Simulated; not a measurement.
# F6ReRb, r2SCAN: a self-consistent calculation at fixed positions

Program: an electronic-structure code (development build), plane waves with its own PAW datasets. The cell is a known structure type with other elements put in, then strained and with its atoms displaced. It was generated, and needn't be a real material.

## Input

Lengths are in Å, energies in eV and positions fractional. Keys for the starting density, mixing and convergence are left out.

```yaml
crystal:
  lattice:
    - [3.850305, 2.205416, 2.588871]
    - [-3.799734, 2.207795, 2.513701]
    - [0.027346, -4.494149, 2.618917]
  atoms:
    - { symbol: F, position: [0.194736, 0.912618, 0.301053] }
    - { symbol: F, position: [0.289555, 0.182564, 0.906498] }
    - { symbol: F, position: [0.917269, 0.297866, 0.186388] }
    - { symbol: F, position: [0.796075, 0.083139, 0.706581] }
    - { symbol: F, position: [0.719489, 0.827557, 0.103702] }
    - { symbol: F, position: [0.073815, 0.706176, 0.806508] }
    - { symbol: Re, position: [0.011745, 0.997377, 0.994857] }
    - { symbol: Rb, position: [0.498133, 0.494631, 0.507995] }
kpoints:
  mp_grid: { grid: [4, 4, 4], shift: [0.5, 0.0, 0.0] }
magnetization:
  spin_polarized: false
scf:
  occupations: { method: fermi_dirac }
  lower_state_search: "off"
hamiltonian:
  pseudopotentials: { kind: paw }
  xc: r2scan
basis:
  ecutwfc: 500
```

## Result

- Free energy: -19019.3982 eV per cell, -2377.4248 eV per atom (its zero depends on the PAW datasets)
- Energy extrapolated to zero smearing: -19019.2364 eV per cell
- Valence electrons: 66
- k-points at the start of the run: 32
- Spin: not polarised

Electrons near each atom are the smooth valence density's integral over a sphere (radii in Å: F 0.96, Re 1.40, Rb 1.40). The spheres may overlap, only waves up to 11 Å⁻¹ are summed, and the values aren't ionic charges.

| Atom | Electrons |
|---|---|
| F 1 | 6.78 |
| F 2 | 6.86 |
| F 3 | 6.80 |
| F 4 | 6.78 |
| F 5 | 6.81 |
| F 6 | 6.87 |
| Re 7 | 15.61 |
| Rb 8 | 7.44 |

Long-wave Fourier components of the smooth valence density, as its integral over the cell times exp(-iG·r), in electrons:

| h k l | d, Å | Re | Im |
|---|---|---|---|
| 0 0 1 | 5.112 | 16.4 | 0.48 |
| 1 0 0 | 5.052 | 17.6 | -0.32 |
| 0 1 0 | 4.968 | 18.1 | -0.04 |
| 0 1 -1 | 3.857 | 13.7 | -0.37 |
| 1 0 -1 | 3.857 | 14.7 | -0.15 |
| 1 -1 0 | 3.824 | 13.4 | -1.29 |
| 1 0 1 | 3.378 | 15.3 | -0.44 |
| 0 1 1 | 3.327 | 14.8 | -0.42 |
| 1 1 0 | 3.315 | 13.3 | 0.76 |
| 1 -1 1 | 3.082 | 9.63 | -0.09 |
| 1 1 -1 | 3.050 | 9.05 | -0.66 |
| 1 -1 -1 | 3.043 | 7.69 | -0.78 |
| 1 1 1 | 2.573 | -20.0 | -0.01 |
| 0 0 2 | 2.556 | -2.28 | -0.04 |

This state isn't known to be the ground state.
